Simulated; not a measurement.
# Br6SnCs2, r2SCAN: a self-consistent calculation at fixed positions

Program: an electronic-structure code (development build), plane waves with its own PAW datasets. The cell is a known structure type with other elements put in, at an estimated volume. It was generated, and needn't be a real material.

## Input

Lengths are in Å, energies in eV and positions fractional. Keys for the starting density, mixing and convergence are left out.

```yaml
crystal:
  lattice:
    - [0.0, 5.344705, 5.344705]
    - [5.344705, 0.0, 5.344705]
    - [5.344705, 5.344705, 0.0]
  atoms:
    - { symbol: Br, position: [0.74535, 0.25465, 0.25465] }
    - { symbol: Br, position: [0.25465, 0.74535, 0.25465] }
    - { symbol: Br, position: [0.25465, 0.74535, 0.74535] }
    - { symbol: Br, position: [0.74535, 0.25465, 0.74535] }
    - { symbol: Br, position: [0.25465, 0.25465, 0.74535] }
    - { symbol: Br, position: [0.74535, 0.74535, 0.25465] }
    - { symbol: Sn, position: [0.5, 0.5, 0.5] }
    - { symbol: Cs, position: [0.25, 0.25, 0.25] }
    - { symbol: Cs, position: [0.75, 0.75, 0.75] }
kpoints:
  mp_grid: { grid: [3, 3, 3], shift: [0.0, 0.0, 0.0] }
magnetization:
  spin_polarized: false
scf:
  occupations: { method: fermi_dirac, width: 0.0975 }
  lower_state_search: "off"
hamiltonian:
  pseudopotentials: { kind: paw }
  xc: r2scan
basis:
  ecutwfc: 500
```

## Result

- Free energy: -34180.5865 eV per cell, -3797.8429 eV per atom (its zero depends on the PAW datasets)
- Energy extrapolated to zero smearing: -34180.5864 eV per cell
- Valence electrons: 74
- k-points at the start of the run: 4
- Spin: not polarised

Electrons near each atom are the smooth valence density's integral over a sphere (radii in Å: Br 1.40, Sn 1.40, Cs 1.40). The spheres may overlap, only waves up to 11 Å⁻¹ are summed, and the values aren't ionic charges.

| Atom | Electrons |
|---|---|
| Br 1 | 6.11 |
| Br 2 | 6.11 |
| Br 3 | 6.11 |
| Br 4 | 6.11 |
| Br 5 | 6.11 |
| Br 6 | 6.11 |
| Sn 7 | 12.12 |
| Cs 8 | 6.68 |
| Cs 9 | 6.68 |

Long-wave Fourier components of the smooth valence density, as its integral over the cell times exp(-iG·r), in electrons:

| h k l | d, Å | Re | Im |
|---|---|---|---|
| 0 0 1 | 6.171 | -12.8 | 0.00 |
| 0 1 0 | 6.171 | -12.8 | 0.00 |
| 1 0 0 | 6.171 | -12.8 | 0.00 |
| 1 1 1 | 6.171 | -12.8 | 0.00 |
| 0 1 1 | 5.345 | 9.72 | 0.00 |
| 1 0 1 | 5.345 | 9.72 | 0.00 |
| 1 1 0 | 5.345 | 9.72 | 0.00 |
| 0 1 -1 | 3.779 | 9.96 | 0.00 |
| 1 0 -1 | 3.779 | 9.96 | 0.00 |
| 1 1 2 | 3.779 | 9.96 | 0.00 |
| 1 2 1 | 3.779 | 9.96 | 0.00 |
| 1 -1 0 | 3.779 | 9.96 | 0.00 |
| 2 1 1 | 3.779 | 9.96 | 0.00 |
| 0 1 2 | 3.223 | -8.30 | 0.00 |

This state isn't known to be the ground state.
